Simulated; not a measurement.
# S2CuSc, HSE06: a self-consistent calculation at fixed positions

Program: an electronic-structure code (development build), plane waves with its own PAW datasets. The cell matches entry 1527295 of the Crystallography Open Database, at 1.005 times its volume per atom.

## Input

Lengths are in Å, energies in eV and positions fractional. Keys for the starting density, mixing and convergence are left out.

```yaml
crystal:
  lattice:
    - [1.869692, 3.2384, 0.0]
    - [-1.869692, 3.2384, 0.0]
    - [0.0, 0.0, 6.107939]
  atoms:
    - { symbol: S, position: [0.3333, 0.3334, 0.776], spin: 0.0 }
    - { symbol: S, position: [0.6667, 0.6666, 0.2542], spin: 0.0 }
    - { symbol: Cu, position: [0.3333, 0.3334, 0.4126], spin: 1.0 }
    - { symbol: Sc, position: [0.0, 0.0, 0.0], spin: 0.0 }
kpoints:
  mp_grid: { grid: [3, 3, 2], shift: [0, 0, 0] }
magnetization:
  spin_polarized: true
scf:
  occupations: { method: fermi_dirac }
hamiltonian:
  pseudopotentials: { kind: paw }
  xc: hse06
basis:
  ecutwfc: 420
```

## Result

The hybrid ran on the mesh above. Its free energy and density were then corrected to a 6×6×3 mesh, by adding the change that a PBE run showed between the two meshes.

- Free energy: -10571.1197 eV per cell, -2642.7799 eV per atom (its zero depends on the PAW datasets)
- Valence electrons: 42
- k-points at the start of the run: 8
- Spin: collinear, with every site's spin moment under 0.01 μB

Electrons near each atom are the smooth valence density's integral over a sphere (radii in Å: S 1.32, Cu 1.40, Sc 1.40). The spheres may overlap, only waves up to 11 Å⁻¹ are summed, and the values aren't ionic charges.

| Atom | Electrons |
|---|---|
| S 1 | 5.52 |
| S 2 | 5.53 |
| Cu 3 | 18.77 |
| Sc 4 | 9.46 |

Long-wave Fourier components of the smooth valence density, as its integral over the cell times exp(-iG·r), in electrons:

| h k l | d, Å | Re | Im |
|---|---|---|---|
| 0 0 1 | 6.108 | -5.17 | -9.20 |
| 0 1 0 | 3.238 | -3.98 | -13.1 |
| 1 1 0 | 3.238 | -3.96 | 13.1 |
| 1 0 0 | 3.238 | -3.96 | -13.1 |
| 0 0 2 | 3.054 | 7.72 | 14.2 |
| 0 1 1 | 2.861 | 9.59 | 13.9 |
| 0 1 -1 | 2.861 | 14.1 | 6.40 |
| 1 0 1 | 2.861 | 9.59 | 13.9 |
| 1 0 -1 | 2.861 | 14.1 | 6.41 |
| 1 1 1 | 2.861 | 14.1 | -6.41 |
| 1 1 -1 | 2.861 | 9.59 | -13.9 |
| 0 1 2 | 2.222 | 13.0 | -10.7 |
| 0 1 -2 | 2.222 | -6.93 | 0.81 |
| 1 0 2 | 2.222 | 13.0 | -10.7 |

This state isn't known to be the ground state.
